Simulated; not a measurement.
# K4Ag2Sb2, a composed functional: a self-consistent calculation at fixed positions

Program: an electronic-structure code (development build), plane waves with its own PAW datasets. The cell is a known structure type with other elements put in, then strained and with its atoms displaced. It was generated, and needn't be a real material.

## Input

Lengths are in Å, energies in eV and positions fractional. Keys for the starting density, mixing and convergence are left out.

```yaml
crystal:
  lattice:
    - [5.262624, 4.2572, 0.054674]
    - [5.391742, -4.409011, -0.055912]
    - [0.00077, -0.080781, -6.321999]
  atoms:
    - { symbol: K, position: [0.700435, 0.980768, 0.763353] }
    - { symbol: K, position: [0.322707, 0.010357, 0.259687] }
    - { symbol: K, position: [0.997231, 0.664908, 0.252661] }
    - { symbol: K, position: [0.991146, 0.331297, 0.750677] }
    - { symbol: Ag, position: [0.488833, 0.521722, 0.011498] }
    - { symbol: Ag, position: [0.533407, 0.476015, 0.518478] }
    - { symbol: Sb, position: [0.228456, 0.794365, 0.74455] }
    - { symbol: Sb, position: [0.807302, 0.223908, 0.204999] }
kpoints:
  mp_grid: { grid: [2, 2, 2], shift: [0, 0, 0] }
magnetization:
  spin_polarized: false
scf:
  occupations: { method: fermi_dirac, width: 0.021 }
hamiltonian:
  pseudopotentials: { kind: paw }
  xc: { exchange: pbe, correlation: pbe, exx: { coeff: 0.233 } }
basis:
  ecutwfc: 420
```

## Result

The hybrid ran on the mesh above. Its free energy and density were then corrected to a 3×3×3 mesh, by adding the change that a PBE run showed between the two meshes.

- Free energy: -34319.5977 eV per cell, -4289.9497 eV per atom (its zero depends on the PAW datasets)
- Valence electrons: 104
- k-points at the start of the run: 8
- Spin: not polarised

Electrons near each atom are the smooth valence density's integral over a sphere (radii in Å: K 1.40, Ag 1.40, Sb 1.40). The spheres may overlap, only waves up to 11 Å⁻¹ are summed, and the values aren't ionic charges.

| Atom | Electrons |
|---|---|
| K 1 | 7.83 |
| K 2 | 7.83 |
| K 3 | 7.83 |
| K 4 | 7.85 |
| Ag 5 | 17.97 |
| Ag 6 | 17.90 |
| Sb 7 | 13.07 |
| Sb 8 | 13.08 |

Long-wave Fourier components of the smooth valence density, as the integral over the cell of the density times exp(-iG·r), in electrons:

| h k l | d, Å | Re | Im |
|---|---|---|---|
| 0 1 0 | 6.818 | -20.9 | -0.25 |
| 1 0 0 | 6.626 | -18.1 | 2.63 |
| 0 0 1 | 6.321 | 3.41 | 1.25 |
| 1 1 0 | 5.325 | 44.5 | -6.37 |
| 0 1 1 | 4.682 | -11.4 | 1.64 |
| 1 0 -1 | 4.619 | -8.71 | 2.20 |
| 0 1 -1 | 4.590 | 12.4 | 0.02 |
| 1 0 1 | 4.529 | 9.91 | -2.17 |
| 1 -1 0 | 4.331 | -1.46 | -0.94 |
| 1 1 -1 | 4.073 | 3.29 | -2.16 |
| 1 1 1 | 4.072 | 2.09 | 2.25 |
| 1 -1 -1 | 3.616 | 9.74 | 9.81 |
| 1 -1 1 | 3.531 | -12.4 | 10.8 |
| 0 2 0 | 3.409 | 14.2 | 2.90 |

This state isn't known to be the ground state.
